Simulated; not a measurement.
# Eu8P4, a composed functional: a self-consistent calculation at fixed positions

Program: an electronic-structure code (development build), plane waves with its own PAW datasets. The cell is a known structure type with other elements put in, then strained and with its atoms displaced. It was generated, and needn't be a real material.

## Input

Lengths are in Å, energies in eV and positions fractional. Keys for the starting density, mixing and convergence are left out.

```yaml
crystal:
  lattice:
    - [7.569282, 0.201407, 0.121711]
    - [0.150764, 5.447154, 0.019246]
    - [0.168482, 0.03559, 10.058463]
  atoms:
    - { symbol: Eu, position: [0.169761, 0.210753, 0.096481] }
    - { symbol: Eu, position: [0.333226, 0.691654, 0.568152] }
    - { symbol: Eu, position: [0.694224, 0.273988, 0.439548] }
    - { symbol: Eu, position: [0.813082, 0.718733, 0.922728] }
    - { symbol: P, position: [0.221621, 0.243914, 0.396697] }
    - { symbol: P, position: [0.279052, 0.70178, 0.907184] }
    - { symbol: P, position: [0.719704, 0.273223, 0.098759] }
    - { symbol: P, position: [0.748335, 0.747522, 0.607575] }
    - { symbol: Eu, position: [0.017744, 0.271019, 0.689428] }
    - { symbol: Eu, position: [0.484926, 0.765296, 0.207834] }
    - { symbol: Eu, position: [0.520404, 0.280193, 0.808572] }
    - { symbol: Eu, position: [0.985288, 0.750375, 0.267958] }
kpoints:
  mp_grid: { grid: [3, 4, 2], shift: [0.0, 0.5, 0.5] }
magnetization:
  spin_polarized: false
scf:
  occupations: { method: fermi_dirac }
  lower_state_search: "off"
hamiltonian:
  pseudopotentials: { kind: paw }
  xc: { exchange: { b88: 0.42, rpbe: 0.58 }, correlation: lyp }
basis:
  ecutwfc: 420
```

## Result

- Free energy: -73211.1499 eV per cell, -6100.9292 eV per atom (its zero depends on the PAW datasets)
- Energy extrapolated to zero smearing: -73209.5678 eV per cell
- Valence electrons: 156
- k-points at the start of the run: 12
- Spin: not polarised

Electrons near each atom are the smooth valence density's integral over a sphere (radii in Å: Eu 1.40, P 1.39). The spheres may overlap, only waves up to 11 Å⁻¹ are summed, and the values aren't ionic charges.

| Atom | Electrons |
|---|---|
| Eu 1 | 14.75 |
| Eu 2 | 14.73 |
| Eu 3 | 14.72 |
| Eu 4 | 14.73 |
| P 5 | 4.24 |
| P 6 | 4.20 |
| P 7 | 4.23 |
| P 8 | 4.24 |
| Eu 9 | 14.73 |
| Eu 10 | 14.72 |
| Eu 11 | 14.73 |
| Eu 12 | 14.75 |

Long-wave Fourier components of the smooth valence density, as its integral over the cell times exp(-iG·r), in electrons:

| h k l | d, Å | Re | Im |
|---|---|---|---|
| 0 0 1 | 10.054 | 0.42 | -2.54 |
| 1 0 0 | 7.558 | -0.49 | 2.10 |
| 1 0 1 | 6.138 | 0.31 | -2.60 |
| 1 0 -1 | 5.949 | 8.00 | 4.24 |
| 0 1 0 | 5.441 | -11.2 | -0.42 |
| 0 0 2 | 5.027 | -9.10 | -6.59 |
| 0 1 1 | 4.797 | 23.6 | -5.86 |
| 0 1 -1 | 4.774 | -13.1 | 13.9 |
| 1 1 0 | 4.534 | 3.15 | -6.25 |
| 1 -1 0 | 4.307 | 3.54 | 0.61 |
| 1 0 2 | 4.250 | -30.2 | -3.60 |
| 1 1 1 | 4.171 | -31.5 | 1.58 |
| 1 0 -2 | 4.124 | 22.4 | 10.3 |
| 1 1 -1 | 4.096 | -22.9 | -1.99 |

This state isn't known to be the ground state.
